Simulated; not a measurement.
# Sr2NBr, a composed functional: a self-consistent calculation at fixed positions

Program: an electronic-structure code (development build), plane waves with its own PAW datasets. The cell is strained, with displaced atoms. It was generated, and needn't be a real material.

## Input

Lengths are in Å, energies in eV and positions fractional. Keys for the starting density, mixing and convergence are left out.

```yaml
crystal:
  lattice:
    - [3.959233, -0.000105, 0.000326]
    - [-1.979708, 3.429557, 0.0]
    - [0.000664, -2.285984, 7.332145]
  atoms:
    - { symbol: Sr, position: [0.250354, 0.425224, 0.650355] }
    - { symbol: Sr, position: [0.750243, 0.581279, 0.309533] }
    - { symbol: "N", position: [0.522837, 0.023247, 0.489601] }
    - { symbol: Br, position: [0.966877, 0.963612, 0.01032] }
kpoints:
  mp_grid: { grid: [3, 4, 2], shift: [0, 0, 0] }
magnetization:
  spin_polarized: false
scf:
  occupations: { method: fermi_dirac, width: 0.0161 }
hamiltonian:
  pseudopotentials: { kind: paw }
  xc: { preset: r2scan0, exx: 0.282 }
basis:
  ecutwfc: 500
```

## Result

The hybrid ran on the mesh above. Its free energy and density were then corrected to a 5×6×3 mesh, by adding the change that an r2SCAN run showed between the two meshes.

- Free energy: -10292.1013 eV per cell, -2573.0253 eV per atom (its zero depends on the PAW datasets)
- Valence electrons: 32
- k-points at the start of the run: 14
- Spin: not polarised

Electrons near each atom are the smooth valence density's integral over a sphere (radii in Å: Sr 1.40, N 1.02, Br 1.40). The spheres may overlap, only waves up to 11 Å⁻¹ are summed, and the values aren't ionic charges.

| Atom | Electrons |
|---|---|
| Sr 1 | 8.13 |
| Sr 2 | 8.12 |
| N 3 | 4.77 |
| Br 4 | 6.17 |

Long-wave Fourier components of the smooth valence density, as the integral over the cell of the density times exp(-iG·r), in electrons:

| h k l | d, Å | Re | Im |
|---|---|---|---|
| 0 0 1 | 7.332 | -6.94 | -1.76 |
| 0 0 2 | 3.666 | 2.19 | -1.53 |
| 0 1 -1 | 3.389 | -0.47 | 1.88 |
| 1 -1 0 | 3.388 | 4.45 | 0.00 |
| 1 0 0 | 3.388 | -0.55 | 1.34 |
| 0 1 0 | 3.274 | -1.92 | 0.39 |
| 1 -1 1 | 3.274 | -2.89 | -1.51 |
| 1 0 -1 | 3.273 | -1.87 | 1.26 |
| 1 0 1 | 2.910 | 14.1 | 1.06 |
| 0 1 -2 | 2.910 | 13.5 | -2.12 |
| 1 -1 -1 | 2.910 | 11.2 | -0.62 |
| 0 1 1 | 2.705 | 5.90 | 1.33 |
| 1 -1 2 | 2.705 | 2.95 | 0.28 |
| 1 0 -2 | 2.704 | 5.76 | -0.09 |

This state isn't known to be the ground state.
